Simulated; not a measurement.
# PtF6Zn, PBE: a self-consistent calculation at fixed positions

Program: an electronic-structure code (development build), plane waves with its own PAW datasets. The cell matches entry 1536605 of the Crystallography Open Database, at 1.040 times its volume per atom.

## Input

Lengths are in Å, energies in eV and positions fractional. Keys for the starting density, mixing and convergence are left out.

```yaml
crystal:
  lattice:
    - [2.522438, 4.368983, 0.0]
    - [-2.522438, 4.368983, 0.0]
    - [0.0, -2.912656, 4.666682]
  atoms:
    - { symbol: Pt, position: [0.0, 0.0, 0.0] }
    - { symbol: F, position: [0.234, 0.644, 0.745] }
    - { symbol: F, position: [0.867, 0.234, 0.745] }
    - { symbol: F, position: [0.644, 0.867, 0.745] }
    - { symbol: F, position: [0.766, 0.356, 0.255] }
    - { symbol: F, position: [0.133, 0.766, 0.255] }
    - { symbol: F, position: [0.356, 0.133, 0.255] }
    - { symbol: Zn, position: [0.5, 0.5, 0.5] }
kpoints:
  mp_grid: { grid: [4, 4, 4], shift: [0.0, 0.0, 0.5] }
magnetization:
  spin_polarized: false
scf:
  occupations: { method: fermi_dirac }
  lower_state_search: "off"
hamiltonian:
  pseudopotentials: { kind: paw }
  xc: pbe
basis:
  ecutwfc: 420
```

## Result

- Free energy: -20688.9657 eV per cell, -2586.1207 eV per atom (its zero depends on the PAW datasets)
- Energy extrapolated to zero smearing: -20688.9657 eV per cell
- Valence electrons: 72
- k-points at the start of the run: 12
- Spin: not polarised

Electrons near each atom are the smooth valence density's integral over a sphere (radii in Å: Pt 1.40, F 0.96, Zn 1.40). The spheres may overlap, only waves up to 11 Å⁻¹ are summed, and the values aren't ionic charges.

| Atom | Electrons |
|---|---|
| Pt 1 | 17.77 |
| F 2 | 6.75 |
| F 3 | 6.75 |
| F 4 | 6.75 |
| F 5 | 6.75 |
| F 6 | 6.75 |
| F 7 | 6.75 |
| Zn 8 | 11.74 |

Long-wave Fourier components of the smooth valence density, as its integral over the cell times exp(-iG·r), in electrons:

| h k l | d, Å | Re | Im |
|---|---|---|---|
| 0 0 1 | 4.667 | 2.88 | 0.00 |
| 0 1 0 | 4.171 | 5.57 | 0.00 |
| 1 0 0 | 4.171 | 5.57 | 0.00 |
| 1 1 -1 | 4.171 | 5.57 | 0.00 |
| 0 1 -1 | 3.706 | 27.7 | 0.00 |
| 1 0 -1 | 3.706 | 27.7 | 0.00 |
| 1 1 0 | 3.706 | 27.7 | 0.00 |
| 1 0 1 | 2.732 | 12.1 | 0.00 |
| 0 1 1 | 2.732 | 12.1 | 0.00 |
| 1 1 -2 | 2.732 | 12.1 | 0.00 |
| 1 -1 0 | 2.522 | 3.34 | 0.00 |
| 2 1 -1 | 2.522 | 3.34 | 0.00 |
| 1 2 -1 | 2.522 | 3.34 | 0.00 |
| 1 1 1 | 2.357 | -0.78 | 0.00 |

This state isn't known to be the ground state.
